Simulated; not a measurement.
# Ba4I3C, r2SCAN: a self-consistent calculation at fixed positions

Program: an electronic-structure code (development build), plane waves with its own PAW datasets. The cell is a known structure type with other elements put in, at an estimated volume. It was generated, and needn't be a real material.

## Input

Lengths are in Å, energies in eV and positions fractional. Keys for the starting density, mixing and convergence are left out.

```yaml
crystal:
  lattice:
    - [6.843545, 0.0, 0.0]
    - [0.0, 6.843545, 0.0]
    - [0.0, 0.0, 6.843545]
  atoms:
    - { symbol: Ba, position: [0.0, 0.0, 0.0] }
    - { symbol: Ba, position: [0.5, 0.5, 0.0] }
    - { symbol: Ba, position: [0.5, 0.0, 0.5] }
    - { symbol: Ba, position: [0.0, 0.5, 0.5] }
    - { symbol: I, position: [0.0, 0.5, 0.0] }
    - { symbol: I, position: [0.0, 0.0, 0.5] }
    - { symbol: I, position: [0.5, 0.0, 0.0] }
    - { symbol: C, position: [0.5, 0.5, 0.5] }
kpoints:
  mp_grid: { grid: [3, 3, 3], shift: [0.5, 0.5, 0.5] }
magnetization:
  spin_polarized: false
scf:
  occupations: { method: fermi_dirac }
  lower_state_search: "off"
hamiltonian:
  pseudopotentials: { kind: paw }
  xc: r2scan
basis:
  ecutwfc: 500
```

## Result

- Free energy: -46699.9656 eV per cell, -5837.4957 eV per atom (its zero depends on the PAW datasets)
- Energy extrapolated to zero smearing: -46699.8506 eV per cell
- Valence electrons: 95
- k-points at the start of the run: 4
- Spin: not polarised

Electrons near each atom are the smooth valence density's integral over a sphere (radii in Å: Ba 1.40, I 1.40, C 1.06). The spheres may overlap, only waves up to 11 Å⁻¹ are summed, and the values aren't ionic charges.

| Atom | Electrons |
|---|---|
| Ba 1 | 7.41 |
| Ba 2 | 7.35 |
| Ba 3 | 7.35 |
| Ba 4 | 7.35 |
| I 5 | 15.20 |
| I 6 | 15.20 |
| I 7 | 15.20 |
| C 8 | 3.11 |

Long-wave Fourier components of the smooth valence density, as its integral over the cell times exp(-iG·r), in electrons:

| h k l | d, Å | Re | Im |
|---|---|---|---|
| 0 0 1 | 6.843 | 11.1 | 0.00 |
| 0 1 0 | 6.843 | 11.1 | 0.00 |
| 1 0 0 | 6.843 | 11.1 | 0.00 |
| 0 1 1 | 4.839 | -10.0 | 0.00 |
| 0 1 -1 | 4.839 | -10.0 | 0.00 |
| 1 0 1 | 4.839 | -10.0 | 0.00 |
| 1 0 -1 | 4.839 | -10.0 | 0.00 |
| 1 1 0 | 4.839 | -10.0 | 0.00 |
| 1 -1 0 | 4.839 | -10.0 | 0.00 |
| 1 1 1 | 3.951 | -19.8 | 0.00 |
| 1 1 -1 | 3.951 | -19.8 | 0.00 |
| 1 -1 1 | 3.951 | -19.8 | 0.00 |
| 1 -1 -1 | 3.951 | -19.8 | 0.00 |
| 0 0 2 | 3.422 | 53.2 | 0.00 |

This state isn't known to be the ground state.
